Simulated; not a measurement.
# K2Au2F12, LDA: a self-consistent calculation at fixed positions

Program: an electronic-structure code (development build), plane waves with its own PAW datasets. The cell is a slab in vacuum. It was generated, and needn't be a real material.

## Input

Lengths are in Å, energies in eV and positions fractional. Keys for the starting density, mixing and convergence are left out.

```yaml
crystal:
  lattice:
    - [4.909458, 0.0, 0.0]
    - [-0.70497, -4.88915, 0.0]
    - [0.0, 0.0, 19.9717]
  atoms:
    - { symbol: K, position: [0.467434, 0.509199, 0.025834] }
    - { symbol: K, position: [0.315514, 0.274622, 0.267985] }
    - { symbol: Au, position: [0.899272, 0.888154, 0.146373] }
    - { symbol: Au, position: [0.724197, 0.698581, 0.383979] }
    - { symbol: F, position: [0.13948, 0.810988, 0.215271] }
    - { symbol: F, position: [0.97383, 0.584819, 0.452945] }
    - { symbol: F, position: [0.820097, 0.118226, 0.216036] }
    - { symbol: F, position: [0.661515, 0.956594, 0.454932] }
    - { symbol: F, position: [0.177143, 0.181452, 0.139867] }
    - { symbol: F, position: [0.01592, 0.997967, 0.375144] }
    - { symbol: F, position: [0.994387, 0.682967, 0.080069] }
    - { symbol: F, position: [0.843478, 0.477468, 0.320164] }
    - { symbol: F, position: [0.672655, 0.967502, 0.077605] }
    - { symbol: F, position: [0.497422, 0.822401, 0.319728] }
    - { symbol: F, position: [0.607448, 0.616179, 0.155335] }
    - { symbol: F, position: [0.429795, 0.432984, 0.395039] }
kpoints:
  mp_grid: { grid: [4, 4, 1], shift: [0.0, 0.0, 0.0] }
magnetization:
  spin_polarized: false
scf:
  occupations: { method: fermi_dirac }
  lower_state_search: "off"
hamiltonian:
  pseudopotentials: { kind: paw }
  xc: lda
basis:
  ecutwfc: 420
```

## Result

- Free energy: -38233.9064 eV per cell, -2389.6192 eV per atom (its zero depends on the PAW datasets)
- Energy extrapolated to zero smearing: -38233.8276 eV per cell
- Valence electrons: 140
- k-points at the start of the run: 10
- Spin: not polarised

Electrons near each atom are the smooth valence density's integral over a sphere (radii in Å: K 1.40, Au 1.40, F 0.96). The spheres may overlap, only waves up to 11 Å⁻¹ are summed, and the values aren't ionic charges.

| Atom | Electrons |
|---|---|
| K 1 | 7.80 |
| K 2 | 7.84 |
| Au 3 | 19.60 |
| Au 4 | 19.00 |
| F 5 | 6.67 |
| F 6 | 6.56 |
| F 7 | 6.68 |
| F 8 | 6.58 |
| F 9 | 6.72 |
| F 10 | 6.64 |
| F 11 | 6.82 |
| F 12 | 6.72 |
| F 13 | 6.76 |
| F 14 | 6.70 |
| F 15 | 6.73 |
| F 16 | 6.70 |

Long-wave Fourier components of the smooth valence density, as its integral over the cell times exp(-iG·r), in electrons:

| h k l | d, Å | Re | Im |
|---|---|---|---|
| 0 0 1 | 19.972 | -1.41 | -94.8 |
| 0 0 2 | 9.986 | -7.31 | 0.78 |
| 0 0 3 | 6.657 | -4.36 | -41.4 |
| 0 0 4 | 4.993 | -32.9 | 10.7 |
| 0 1 0 | 4.889 | 5.32 | 32.2 |
| 1 0 0 | 4.859 | 9.07 | 29.4 |
| 0 1 1 | 4.749 | 27.4 | -11.4 |
| 0 1 -1 | 4.749 | -10.1 | 5.37 |
| 1 0 1 | 4.721 | 22.0 | -17.9 |
| 1 0 -1 | 4.721 | -12.5 | 1.73 |
| 0 1 2 | 4.391 | -12.2 | -11.0 |
| 0 1 -2 | 4.391 | -8.09 | 27.0 |
| 1 0 2 | 4.369 | -13.0 | -8.16 |
| 1 0 -2 | 4.369 | -1.18 | 22.9 |

This state isn't known to be the ground state.
